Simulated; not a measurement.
# Ni2Si2Li, a composed functional: a self-consistent calculation at fixed positions

Program: an electronic-structure code (development build), plane waves with its own PAW datasets. The cell is a known structure type with other elements put in, then strained and with its atoms displaced. It was generated, and needn't be a real material.

## Input

Lengths are in Å, energies in eV and positions fractional. Keys for the starting density, mixing and convergence are left out.

```yaml
crystal:
  lattice:
    - [-0.001532, 3.689592, -0.003217]
    - [3.695774, -0.001532, 0.000814]
    - [1.846071, 1.84818, -4.755646]
  atoms:
    - { symbol: Ni, position: [0.675832, 0.231925, 0.549659], spin: 2.0 }
    - { symbol: Ni, position: [0.22376, 0.755759, 0.511999], spin: 2.0 }
    - { symbol: Si, position: [0.358706, 0.326417, 0.251523], spin: 0.0 }
    - { symbol: Si, position: [0.634595, 0.533905, 0.771068], spin: 0.0 }
    - { symbol: Li, position: [0.980312, 0.022931, 0.976562], spin: 0.0 }
kpoints:
  mp_grid: { grid: [5, 5, 4], shift: [0, 0, 0] }
magnetization:
  spin_polarized: true
scf:
  occupations: { method: fermi_dirac }
hamiltonian:
  pseudopotentials: { kind: paw }
  xc:
    exchange: pbe
    correlation: pbe
    exx: [{ coeff: 0.388, omega: 0.598 }, { coeff: 0.082 }]
basis:
  ecutwfc: 420
```

## Result

- Free energy: -13151.8212 eV per cell, -2630.3642 eV per atom (its zero depends on the PAW datasets)
- Energy extrapolated to zero smearing: -13151.8077 eV per cell
- Valence electrons: 47
- k-points at the start of the run: 51
- Spin: collinear
- Total spin moment of the cell: about 0.6 μB

Electrons near each atom are the smooth valence density's integral over a sphere (radii in Å: Ni 1.38, Si 1.40, Li 1.40). The spheres may overlap, only waves up to 11 Å⁻¹ are summed, and the values aren't ionic charges. The spin moments are the program's own, from other spheres that don't overlap.

| Atom | Electrons | Spin moment, μB |
|---|---|---|
| Ni 1 | 18.43 | 0.37 |
| Ni 2 | 18.35 | 0.42 |
| Si 3 | 3.88 | -0.01 |
| Si 4 | 4.52 | -0.01 |
| Li 5 | 2.83 | 0.01 |

Long-wave Fourier components of the smooth valence density, as its integral over the cell times exp(-iG·r), in electrons:

| h k l | d, Å | Re | Im |
|---|---|---|---|
| 0 0 1 | 4.754 | -28.5 | 6.47 |
| 0 1 0 | 3.445 | 2.01 | -1.25 |
| 0 1 1 | 3.444 | 1.48 | -0.92 |
| 1 0 1 | 3.442 | 0.44 | 0.76 |
| 1 0 0 | 3.438 | -4.11 | -1.13 |
| 1 -1 0 | 2.612 | -21.6 | -7.13 |
| 1 1 1 | 2.610 | -22.1 | -3.26 |
| 0 1 -1 | 2.406 | -2.63 | -1.24 |
| 1 0 2 | 2.406 | 4.02 | 0.44 |
| 0 1 2 | 2.405 | -1.55 | 1.84 |
| 1 0 -1 | 2.402 | 7.80 | 3.11 |
| 0 0 2 | 2.377 | 22.3 | -8.19 |
| 1 -1 1 | 2.291 | 24.8 | 2.57 |
| 1 1 2 | 2.289 | 24.8 | -0.39 |

This state isn't known to be the ground state.
